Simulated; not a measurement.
# Ru2Al8Mg2, r2SCAN: a self-consistent calculation at fixed positions

Program: an electronic-structure code (development build), plane waves with its own PAW datasets. The cell is a known structure type with other elements put in, at an estimated volume. It was generated, and needn't be a real material.

## Input

Lengths are in Å, energies in eV and positions fractional. Keys for the starting density, mixing and convergence are left out.

```yaml
crystal:
  lattice:
    - [0.0, 5.886278, 0.0]
    - [5.886278, 0.0, 0.0]
    - [2.943139, 2.943139, -4.877314]
  atoms:
    - { symbol: Ru, position: [0.25, 0.25, 0.5] }
    - { symbol: Ru, position: [0.75, 0.75, 0.5] }
    - { symbol: Al, position: [0.70555, 0.51527, 0.27918] }
    - { symbol: Al, position: [0.51527, 0.01527, 0.27918] }
    - { symbol: Al, position: [0.01527, 0.20555, 0.27918] }
    - { symbol: Al, position: [0.20555, 0.70555, 0.27918] }
    - { symbol: Al, position: [0.79445, 0.29445, 0.72082] }
    - { symbol: Al, position: [0.98473, 0.79445, 0.72082] }
    - { symbol: Al, position: [0.48473, 0.98473, 0.72082] }
    - { symbol: Al, position: [0.29445, 0.48473, 0.72082] }
    - { symbol: Mg, position: [0.0, 0.0, 0.0] }
    - { symbol: Mg, position: [0.5, 0.5, 0.0] }
kpoints:
  mp_grid: { grid: [4, 4, 4], shift: [0.0, 0.0, 0.5] }
magnetization:
  spin_polarized: false
scf:
  occupations: { method: fermi_dirac, width: 0.0827 }
  lower_state_search: "off"
hamiltonian:
  pseudopotentials: { kind: paw }
  xc: r2scan
basis:
  ecutwfc: 500
```

## Result

- Free energy: -19956.6682 eV per cell, -1663.0557 eV per atom (its zero depends on the PAW datasets)
- Energy extrapolated to zero smearing: -19956.5926 eV per cell
- Valence electrons: 76
- k-points at the start of the run: 11
- Spin: not polarised

Electrons near each atom are the smooth valence density's integral over a sphere (radii in Å: Ru 1.40, Al 1.40, Mg 1.40). The spheres may overlap, only waves up to 11 Å⁻¹ are summed, and the values aren't ionic charges.

| Atom | Electrons |
|---|---|
| Ru 1 | 15.94 |
| Ru 2 | 15.94 |
| Al 3 | 2.52 |
| Al 4 | 2.52 |
| Al 5 | 2.52 |
| Al 6 | 2.52 |
| Al 7 | 2.52 |
| Al 8 | 2.52 |
| Al 9 | 2.52 |
| Al 10 | 2.52 |
| Mg 11 | 9.83 |
| Mg 12 | 9.83 |

Long-wave Fourier components of the smooth valence density, as its integral over the cell times exp(-iG·r), in electrons:

| h k l | d, Å | Re | Im |
|---|---|---|---|
| 0 0 1 | 4.877 | -11.8 | 0.00 |
| 1 1 1 | 4.162 | 37.7 | 0.00 |
| 1 -1 0 | 4.162 | 37.7 | 0.00 |
| 1 1 0 | 3.166 | -5.57 | 0.00 |
| 1 1 2 | 3.166 | -5.57 | 0.00 |
| 1 -1 1 | 3.166 | -5.57 | 0.00 |
| 1 -1 -1 | 3.166 | -5.57 | 0.00 |
| 0 2 1 | 2.943 | 31.9 | 0.00 |
| 2 0 1 | 2.943 | 31.9 | 0.00 |
| 1 2 1 | 2.542 | 0.70 | 0.00 |
| 1 2 2 | 2.542 | 0.70 | 0.00 |
| 1 -2 0 | 2.542 | -0.70 | 0.00 |
| 1 -2 -1 | 2.542 | -0.70 | 0.00 |
| 2 1 1 | 2.542 | -0.70 | 0.00 |

This state isn't known to be the ground state.
